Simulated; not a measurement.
# La2Pt4, r2SCAN0: a self-consistent calculation at fixed positions

Program: an electronic-structure code (development build), plane waves with its own PAW datasets. The cell is strained, with displaced atoms. It was generated, and needn't be a real material.

## Input

Lengths are in Å, energies in eV and positions fractional. Keys for the starting density, mixing and convergence are left out.

```yaml
crystal:
  lattice:
    - [0.030224, 3.874557, 4.013579]
    - [4.004485, 0.024695, 4.019108]
    - [4.054665, 3.930266, -0.025486]
  atoms:
    - { symbol: La, position: [0.998382, 0.000774, 0.008771] }
    - { symbol: La, position: [0.22639, 0.247526, 0.261761] }
    - { symbol: Pt, position: [0.618053, 0.645966, 0.604184] }
    - { symbol: Pt, position: [0.132628, 0.6293, 0.611668] }
    - { symbol: Pt, position: [0.636975, 0.619892, 0.113913] }
    - { symbol: Pt, position: [0.62322, 0.120305, 0.622883] }
kpoints:
  mp_grid: { grid: [3, 3, 2], shift: [0, 0, 0] }
magnetization:
  spin_polarized: false
scf:
  occupations: { method: fermi_dirac }
hamiltonian:
  pseudopotentials: { kind: paw }
  xc: r2scan0
basis:
  ecutwfc: 500
```

## Result

The hybrid ran on the mesh above. Its free energy and density were then corrected to a 4×4×4 mesh, by adding the change that an r2SCAN run showed between the two meshes.

- Free energy: -62669.0329 eV per cell, -10444.8388 eV per atom (its zero depends on the PAW datasets)
- Valence electrons: 94
- k-points at the start of the run: 10
- Spin: not polarised

Electrons near each atom are the smooth valence density's integral over a sphere (radii in Å: La 1.40, Pt 1.40). The spheres may overlap, only waves up to 11 Å⁻¹ are summed, and the values aren't ionic charges.

| Atom | Electrons |
|---|---|
| La 1 | 8.13 |
| La 2 | 8.15 |
| Pt 3 | 17.04 |
| Pt 4 | 17.05 |
| Pt 5 | 17.03 |
| Pt 6 | 17.04 |

Long-wave Fourier components of the smooth valence density, as its integral over the cell times exp(-iG·r), in electrons:

| h k l | d, Å | Re | Im |
|---|---|---|---|
| 0 0 1 | 4.643 | -15.8 | 11.6 |
| 1 1 1 | 4.603 | -13.9 | -14.6 |
| 0 1 0 | 4.564 | -11.9 | 15.2 |
| 1 0 0 | 4.555 | -12.9 | 13.5 |
| 1 1 0 | 4.029 | -1.24 | -0.95 |
| 0 1 1 | 4.014 | -1.21 | -0.08 |
| 1 0 1 | 3.889 | 2.25 | -0.48 |
| 1 0 -1 | 2.850 | 7.10 | 2.99 |
| 1 2 1 | 2.837 | 6.98 | 0.68 |
| 1 1 2 | 2.822 | 6.98 | -1.46 |
| 0 1 -1 | 2.809 | 6.38 | -3.08 |
| 2 1 1 | 2.788 | 6.60 | 0.34 |
| 1 -1 0 | 2.765 | 6.36 | 1.55 |
| 1 1 -1 | 2.434 | 15.2 | -14.8 |

This state isn't known to be the ground state.
